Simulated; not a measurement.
# SnB2O6Mg, a composed functional: a self-consistent calculation at fixed positions

Program: an electronic-structure code (development build), plane waves with its own PAW datasets. The cell is strained, with displaced atoms. It was generated, and needn't be a real material.

## Input

Lengths are in Å, energies in eV and positions fractional. Keys for the starting density, mixing and convergence are left out.

```yaml
crystal:
  lattice:
    - [2.467213, 4.180886, -0.086328]
    - [-2.42561, 4.156866, 0.067519]
    - [-2.602139, 1.366131, 5.122682]
  atoms:
    - { symbol: Sn, position: [0.499556, 0.000224, 0.500014] }
    - { symbol: B, position: [0.27457, 0.452018, 0.813878] }
    - { symbol: B, position: [0.729577, 0.541148, 0.189355] }
    - { symbol: O, position: [0.533541, 0.23673, 0.739265] }
    - { symbol: O, position: [0.231765, 0.786921, 0.739257] }
    - { symbol: O, position: [0.980501, 0.492265, 0.736099] }
    - { symbol: O, position: [0.478905, 0.753366, 0.268239] }
    - { symbol: O, position: [0.773163, 0.204267, 0.269113] }
    - { symbol: O, position: [0.021742, 0.499184, 0.263612] }
    - { symbol: Mg, position: [0.996972, 0.996843, 0.001162] }
kpoints:
  mp_grid: { grid: [5, 5, 4], shift: [0.5, 0.0, 0.0] }
magnetization:
  spin_polarized: false
scf:
  occupations: { method: fermi_dirac }
  lower_state_search: "off"
hamiltonian:
  pseudopotentials: { kind: paw }
  xc:
    exchange: { pbe: { weight: 1.0, kappa: 0.616, mu: 0.2771 } }
    correlation: pbesol
basis:
  ecutwfc: 420
```

## Result

- Free energy: -11755.2377 eV per cell, -1175.5238 eV per atom (its zero depends on the PAW datasets)
- Energy extrapolated to zero smearing: -11755.2377 eV per cell
- Valence electrons: 66
- k-points at the start of the run: 51
- Spin: not polarised

Electrons near each atom are the smooth valence density's integral over a sphere (radii in Å: Sn 1.40, B 1.15, O 0.95, Mg 1.40). The spheres may overlap, only waves up to 11 Å⁻¹ are summed, and the values aren't ionic charges.

| Atom | Electrons |
|---|---|
| Sn 1 | 12.16 |
| B 2 | 5.15 |
| B 3 | 5.26 |
| O 4 | 5.83 |
| O 5 | 5.85 |
| O 6 | 5.87 |
| O 7 | 5.83 |
| O 8 | 5.85 |
| O 9 | 5.90 |
| Mg 10 | 9.23 |

Long-wave Fourier components of the smooth valence density, as the integral over the cell of the density times exp(-iG·r), in electrons:

| h k l | d, Å | Re | Im |
|---|---|---|---|
| 0 0 1 | 5.041 | -3.96 | -0.02 |
| 0 1 1 | 4.100 | -1.05 | 0.20 |
| 1 1 0 | 4.023 | -0.98 | 0.20 |
| 1 0 0 | 4.017 | -0.83 | 0.44 |
| 1 0 -1 | 3.787 | 7.04 | 0.08 |
| 1 1 1 | 3.644 | 6.66 | 0.62 |
| 0 1 0 | 3.591 | 7.02 | -0.10 |
| 0 1 2 | 2.886 | 22.6 | 0.32 |
| 1 1 -1 | 2.806 | 22.2 | 0.41 |
| 1 0 1 | 2.743 | 21.7 | -0.23 |
| 1 0 -2 | 2.530 | -1.33 | 0.34 |
| 0 0 2 | 2.521 | -11.3 | 0.70 |
| 1 1 2 | 2.443 | -1.02 | 0.61 |
| 1 -1 -1 | 2.443 | 4.99 | 0.41 |

This state isn't known to be the ground state.
